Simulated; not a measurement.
# Nb8P4, r2SCAN: a self-consistent calculation at fixed positions

Program: an electronic-structure code (development build), plane waves with its own PAW datasets. The cell is a known structure type with other elements put in, at an estimated volume. It was generated, and needn't be a real material.

## Input

Lengths are in Å, energies in eV and positions fractional. Keys for the starting density, mixing and convergence are left out.

```yaml
crystal:
  lattice:
    - [5.195462, 0.0, 0.0]
    - [0.0, 6.527865, 0.0]
    - [0.0, 0.0, 5.713871]
  atoms:
    - { symbol: Nb, position: [0.25, 0.134, 0.088] }
    - { symbol: Nb, position: [0.25, 0.366, 0.588] }
    - { symbol: Nb, position: [0.75, 0.366, 0.912] }
    - { symbol: Nb, position: [0.75, 0.134, 0.412] }
    - { symbol: Nb, position: [0.75, 0.866, 0.912] }
    - { symbol: Nb, position: [0.75, 0.634, 0.412] }
    - { symbol: Nb, position: [0.25, 0.634, 0.088] }
    - { symbol: Nb, position: [0.25, 0.866, 0.588] }
    - { symbol: P, position: [0.0, 0.375, 0.25] }
    - { symbol: P, position: [0.5, 0.125, 0.75] }
    - { symbol: P, position: [0.0, 0.625, 0.75] }
    - { symbol: P, position: [0.5, 0.875, 0.25] }
kpoints:
  mp_grid: { grid: [4, 3, 3], shift: [0.0, 0.5, 0.0] }
magnetization:
  spin_polarized: false
scf:
  occupations: { method: cold, width: 0.2514 }
  lower_state_search: "off"
hamiltonian:
  pseudopotentials: { kind: paw }
  xc: r2scan
basis:
  ecutwfc: 500
```

## Result

- Free energy: -39547.9983 eV per cell, -3295.6665 eV per atom (its zero depends on the PAW datasets)
- Energy extrapolated to zero smearing: -39547.9840 eV per cell
- Valence electrons: 124
- k-points at the start of the run: 12
- Spin: not polarised

Electrons near each atom are the smooth valence density's integral over a sphere (radii in Å: Nb 1.40, P 1.39). The spheres may overlap, only waves up to 11 Å⁻¹ are summed, and the values aren't ionic charges.

| Atom | Electrons |
|---|---|
| Nb 1 | 11.69 |
| Nb 2 | 11.69 |
| Nb 3 | 11.69 |
| Nb 4 | 11.69 |
| Nb 5 | 11.69 |
| Nb 6 | 11.69 |
| Nb 7 | 11.69 |
| Nb 8 | 11.69 |
| P 9 | 6.10 |
| P 10 | 6.10 |
| P 11 | 6.10 |
| P 12 | 6.10 |

Long-wave Fourier components of the smooth valence density, as its integral over the cell times exp(-iG·r), in electrons:

| h k l | d, Å | Re | Im |
|---|---|---|---|
| 1 1 0 | 4.065 | -8.15 | 0.00 |
| 1 -1 0 | 4.065 | -8.15 | 0.00 |
| 1 1 1 | 3.312 | -6.18 | 0.00 |
| 1 1 -1 | 3.312 | 6.18 | 0.00 |
| 1 -1 1 | 3.312 | 6.18 | 0.00 |
| 1 -1 -1 | 3.312 | -6.18 | 0.00 |
| 0 2 0 | 3.264 | -6.78 | 0.00 |
| 0 0 2 | 2.857 | 16.3 | 0.00 |
| 0 2 1 | 2.834 | -19.9 | 0.00 |
| 0 2 -1 | 2.834 | 19.9 | 0.00 |
| 2 0 0 | 2.598 | -39.8 | 0.00 |
| 1 0 2 | 2.503 | -38.5 | 0.00 |
| 1 0 -2 | 2.503 | 38.5 | 0.00 |
| 1 2 1 | 2.488 | -35.9 | 0.00 |

This state isn't known to be the ground state.
